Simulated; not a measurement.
# PtCoF6, r2SCAN +U with spin-orbit coupling: a self-consistent calculation at fixed positions

Program: an electronic-structure code (development build), plane waves with its own PAW datasets. The cell matches entry 1536613 of the Crystallography Open Database, at 0.993 times its volume per atom.

## Input

Lengths are in Å, energies in eV and positions fractional. Keys for the starting density, mixing and convergence are left out.

```yaml
crystal:
  lattice:
    - [4.98854, 0.0, 0.0]
    - [-2.49427, 4.320205, 0.0]
    - [0.0, -2.880134, 4.592779]
  atoms:
    - { symbol: Pt, position: [0.0, 0.0, 0.0] }
    - { symbol: Co, position: [0.5, 0.0, 0.5], spin: 3, spin_axis: [0.0, -0.53128, 0.8472] }
    - { symbol: F, position: [0.236, 0.876, 0.751] }
    - { symbol: F, position: [0.875, 0.111, 0.751] }
    - { symbol: F, position: [0.64, 0.515, 0.751] }
    - { symbol: F, position: [0.764, 0.124, 0.249] }
    - { symbol: F, position: [0.125, 0.889, 0.249] }
    - { symbol: F, position: [0.36, 0.485, 0.249] }
kpoints:
  mp_grid: { grid: [5, 5, 4], shift: [0.0, 0.5, 0.0] }
magnetization:
  noncollinear: true
  spin_orbit: true
scf:
  occupations: { method: fermi_dirac }
hamiltonian:
  pseudopotentials: { kind: paw_fr }
  xc: r2scan
  hubbard:
    projectors: all-electron-ortho-atomic
    sites: [{ species: Co, l: d, u: 7.13, j: 0.75 }]
basis:
  ecutwfc: 500
```

## Result

- Free energy: -22496.9259 eV per cell, -2812.1157 eV per atom (its zero depends on the PAW datasets)
- Energy extrapolated to zero smearing: -22496.9259 eV per cell
- Valence electrons: 77
- k-points at the start of the run: 51
- Spin: spinor wavefunctions
- Total spin moment of the cell: about (0.0, -1.6, 2.5) μB

Electrons near each atom are the smooth valence density's integral over a sphere (radii in Å: Pt 1.40, Co 1.39, F 0.96). The spheres may overlap, only waves up to 11 Å⁻¹ are summed, and the values aren't ionic charges. The spin moments are the program's own, under a smooth weight round each atom that overlaps its neighbours', so an atom can show some of a neighbour's spin and they needn't add up to the total.

| Atom | Electrons | Spin moment (x, y, z), μB |
|---|---|---|
| Pt 1 | 18.06 | -0.01, -0.02, 0.03 |
| Co 2 | 16.61 | 0.00, -1.44, 2.30 |
| F 3 | 6.81 | 0.00, -0.06, 0.10 |
| F 4 | 6.81 | 0.00, -0.07, 0.10 |
| F 5 | 6.81 | 0.00, -0.07, 0.10 |
| F 6 | 6.81 | 0.00, -0.06, 0.10 |
| F 7 | 6.81 | 0.00, -0.07, 0.10 |
| F 8 | 6.81 | 0.00, -0.07, 0.10 |

Eigenvalues of the Hubbard occupation matrices (spin and orbital together):

- Co 2 3d: 0.02 0.06 0.06 0.99 0.99 1.00 1.00 1.00 1.00 1.00

Long-wave Fourier components of the smooth valence density, as its integral over the cell times exp(-iG·r), in electrons:

| h k l | d, Å | Re | Im |
|---|---|---|---|
| 0 0 1 | 4.593 | -0.30 | 0.00 |
| 0 1 -1 | 4.122 | 1.13 | 0.00 |
| 1 0 0 | 4.122 | 1.13 | 0.00 |
| 1 -1 0 | 4.122 | 1.13 | 0.00 |
| 0 1 0 | 3.660 | 31.3 | 0.00 |
| 1 0 -1 | 3.660 | 31.3 | 0.00 |
| 1 -1 1 | 3.660 | 31.3 | 0.00 |
| 1 0 1 | 2.693 | 16.3 | 0.00 |
| 1 -1 -1 | 2.693 | 16.3 | 0.00 |
| 0 1 -2 | 2.693 | 16.3 | 0.00 |
| 1 1 -1 | 2.494 | 6.62 | 0.00 |
| 1 -2 1 | 2.494 | 6.62 | 0.00 |
| 2 -1 0 | 2.494 | 6.62 | 0.00 |
| 0 1 1 | 2.323 | -4.09 | 0.00 |

This state isn't known to be the ground state.
